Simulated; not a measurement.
# I2O8Rb2, PBE: a self-consistent calculation at fixed positions

Program: an electronic-structure code (development build), plane waves with its own PAW datasets. The cell matches entry 1521183 of the Crystallography Open Database, at 1.004 times its volume per atom.

## Input

Lengths are in Å, energies in eV and positions fractional. Keys for the starting density, mixing and convergence are left out.

```yaml
crystal:
  lattice:
    - [0.0, 5.926827, 0.0]
    - [5.926827, 0.0, 0.0]
    - [2.963414, 2.963414, -6.528631]
  atoms:
    - { symbol: I, position: [0.875, 0.625, 0.75] }
    - { symbol: I, position: [0.125, 0.375, 0.25] }
    - { symbol: O, position: [0.2637, 0.1784, 0.4024] }
    - { symbol: O, position: [0.6784, 0.3339, 0.9024] }
    - { symbol: O, position: [0.8339, 0.4192, 0.4024] }
    - { symbol: O, position: [0.9192, 0.7637, 0.9024] }
    - { symbol: O, position: [0.7363, 0.8216, 0.5976] }
    - { symbol: O, position: [0.3216, 0.6661, 0.0976] }
    - { symbol: O, position: [0.1661, 0.5808, 0.5976] }
    - { symbol: O, position: [0.0808, 0.2363, 0.0976] }
    - { symbol: Rb, position: [0.375, 0.125, 0.75] }
    - { symbol: Rb, position: [0.625, 0.875, 0.25] }
kpoints:
  mp_grid: { grid: [4, 4, 3], shift: [0.0, 0.0, 0.5] }
magnetization:
  spin_polarized: false
scf:
  occupations: { method: fermi_dirac }
  lower_state_search: "off"
hamiltonian:
  pseudopotentials: { kind: paw }
  xc: pbe
basis:
  ecutwfc: 420
```

## Result

- Free energy: -26088.1845 eV per cell, -2174.0154 eV per atom (its zero depends on the PAW datasets)
- Energy extrapolated to zero smearing: -26088.1845 eV per cell
- Valence electrons: 100
- k-points at the start of the run: 26
- Spin: not polarised

Electrons near each atom are the smooth valence density's integral over a sphere (radii in Å: I 1.40, O 0.95, Rb 1.40). The spheres may overlap, only waves up to 11 Å⁻¹ are summed, and the values aren't ionic charges.

| Atom | Electrons |
|---|---|
| I 1 | 16.89 |
| I 2 | 16.89 |
| O 3 | 5.73 |
| O 4 | 5.73 |
| O 5 | 5.73 |
| O 6 | 5.73 |
| O 7 | 5.73 |
| O 8 | 5.73 |
| O 9 | 5.73 |
| O 10 | 5.73 |
| Rb 11 | 7.45 |
| Rb 12 | 7.45 |

Long-wave Fourier components of the smooth valence density, as its integral over the cell times exp(-iG·r), in electrons:

| h k l | d, Å | Re | Im |
|---|---|---|---|
| 0 1 0 | 5.397 | -19.3 | 0.00 |
| 0 1 1 | 5.397 | -19.3 | 0.00 |
| 1 0 0 | 5.397 | 19.3 | 0.00 |
| 1 0 1 | 5.397 | -19.3 | 0.00 |
| 1 1 2 | 3.527 | 35.5 | 0.00 |
| 1 -1 1 | 3.527 | 35.5 | 0.00 |
| 1 -1 -1 | 3.527 | -35.5 | 0.00 |
| 1 1 0 | 3.527 | -35.5 | 0.00 |
| 0 1 2 | 3.508 | 17.0 | 0.00 |
| 1 0 2 | 3.508 | -17.0 | 0.00 |
| 0 1 -1 | 3.508 | 17.0 | 0.00 |
| 1 0 -1 | 3.508 | 17.0 | 0.00 |
| 0 0 2 | 3.264 | -17.5 | 0.00 |
| 0 2 1 | 2.963 | 12.6 | 0.00 |

This state isn't known to be the ground state.
